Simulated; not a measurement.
# Rh2Ge2Sm, r2SCAN: a self-consistent calculation at fixed positions

Program: an electronic-structure code (development build), plane waves with its own PAW datasets. The cell is strained, with displaced atoms. It was generated, and needn't be a real material.

## Input

Lengths are in Å, energies in eV and positions fractional. Keys for the starting density, mixing and convergence are left out.

```yaml
crystal:
  lattice:
    - [-0.020191, 4.186719, -0.030374]
    - [4.063657, -0.020191, -0.03293]
    - [2.063115, 2.121434, -5.119175]
  atoms:
    - { symbol: Rh, position: [0.745877, 0.245533, 0.49306] }
    - { symbol: Rh, position: [0.24399, 0.773844, 0.492416] }
    - { symbol: Ge, position: [0.367423, 0.385961, 0.256263] }
    - { symbol: Ge, position: [0.640407, 0.6165, 0.73373] }
    - { symbol: Sm, position: [0.005358, 0.985121, 0.008416] }
kpoints:
  mp_grid: { grid: [5, 5, 4], shift: [0.0, 0.0, 0.5] }
magnetization:
  spin_polarized: false
scf:
  occupations: { method: methfessel_paxton, width: 0.2376 }
hamiltonian:
  pseudopotentials: { kind: paw }
  xc: r2scan
basis:
  ecutwfc: 500
```

## Result

- Free energy: -29693.8358 eV per cell, -5938.7672 eV per atom (its zero depends on the PAW datasets)
- Energy extrapolated to zero smearing: -29693.8446 eV per cell
- Valence electrons: 78
- k-points at the start of the run: 50
- Spin: not polarised

Electrons near each atom are the smooth valence density's integral over a sphere (radii in Å: Rh 1.40, Ge 1.40, Sm 1.40). The spheres may overlap, only waves up to 11 Å⁻¹ are summed, and the values aren't ionic charges.

| Atom | Electrons |
|---|---|
| Rh 1 | 16.61 |
| Rh 2 | 16.62 |
| Ge 3 | 13.59 |
| Ge 4 | 13.53 |
| Sm 5 | 13.74 |

Long-wave Fourier components of the smooth valence density, as its integral over the cell times exp(-iG·r), in electrons:

| h k l | d, Å | Re | Im |
|---|---|---|---|
| 0 0 1 | 5.087 | -17.9 | -2.03 |
| 1 0 1 | 3.892 | -5.11 | -1.06 |
| 1 0 0 | 3.851 | -3.54 | -0.01 |
| 0 1 1 | 3.795 | -4.91 | 0.16 |
| 0 1 0 | 3.752 | -3.59 | 0.98 |
| 1 -1 0 | 2.930 | 6.41 | -3.36 |
| 1 1 1 | 2.901 | 6.48 | -0.31 |
| 1 0 2 | 2.654 | 21.3 | -0.52 |
| 0 1 2 | 2.625 | 24.0 | 0.78 |
| 1 0 -1 | 2.616 | 21.6 | -0.65 |
| 0 1 -1 | 2.583 | 18.2 | 0.77 |
| 1 1 2 | 2.544 | 23.2 | 0.73 |
| 0 0 2 | 2.543 | 7.92 | -0.20 |
| 1 -1 -1 | 2.541 | 21.9 | 0.51 |

This state isn't known to be the ground state.
